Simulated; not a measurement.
# BrNi, a composed functional: a self-consistent calculation at fixed positions

Program: an electronic-structure code (development build), plane waves with its own PAW datasets. The cell is a known structure type with other elements put in, then strained and with its atoms displaced. It was generated, and needn't be a real material.

## Input

Lengths are in Å, energies in eV and positions fractional. Keys for the starting density, mixing and convergence are left out.

```yaml
crystal:
  lattice:
    - [3.363523, -0.002884, 0.002864]
    - [-0.002884, 3.35241, 0.01029]
    - [0.002864, 0.01029, 3.354244]
  atoms:
    - { symbol: Br, position: [0.007156, 0.975778, 0.99983] }
    - { symbol: Ni, position: [0.503375, 0.518106, 0.50102] }
kpoints:
  mp_grid: { grid: [5, 5, 5], shift: [0.5, 0.0, 0.5] }
magnetization:
  spin_polarized: false
scf:
  occupations: { method: cold, width: 0.2743 }
  lower_state_search: "off"
hamiltonian:
  pseudopotentials: { kind: paw }
  xc: { exchange: r2scan, correlation: pbesol }
basis:
  ecutwfc: 500
```

## Result

- Free energy: -8647.4667 eV per cell, -4323.7334 eV per atom (its zero depends on the PAW datasets)
- Energy extrapolated to zero smearing: -8647.4942 eV per cell
- Valence electrons: 25
- k-points at the start of the run: 63
- Spin: not polarised

Electrons near each atom are the smooth valence density's integral over a sphere (radii in Å: Br 1.40, Ni 1.38). The spheres may overlap, only waves up to 11 Å⁻¹ are summed, and the values aren't ionic charges.

| Atom | Electrons |
|---|---|
| Br 1 | 6.12 |
| Ni 2 | 16.98 |

Long-wave Fourier components of the smooth valence density, as its integral over the cell times exp(-iG·r), in electrons:

| h k l | d, Å | Re | Im |
|---|---|---|---|
| 1 0 0 | 3.364 | -10.9 | 0.15 |
| 0 0 1 | 3.354 | -10.9 | 0.10 |
| 0 1 0 | 3.352 | -10.8 | 2.16 |
| 0 1 1 | 2.378 | 13.5 | -1.21 |
| 1 0 1 | 2.377 | 13.6 | -0.40 |
| 1 -1 0 | 2.377 | 13.5 | 0.81 |
| 1 0 -1 | 2.373 | 13.6 | -0.25 |
| 1 1 0 | 2.372 | 13.5 | -1.46 |
| 0 1 -1 | 2.364 | 13.5 | -1.06 |
| 1 -1 -1 | 1.942 | -9.73 | -1.15 |
| 1 1 1 | 1.942 | -9.67 | 1.53 |
| 1 -1 1 | 1.936 | -9.73 | -1.01 |
| 1 1 -1 | 1.932 | -9.67 | 1.39 |
| 2 0 0 | 1.682 | 9.21 | -0.40 |

This state isn't known to be the ground state.
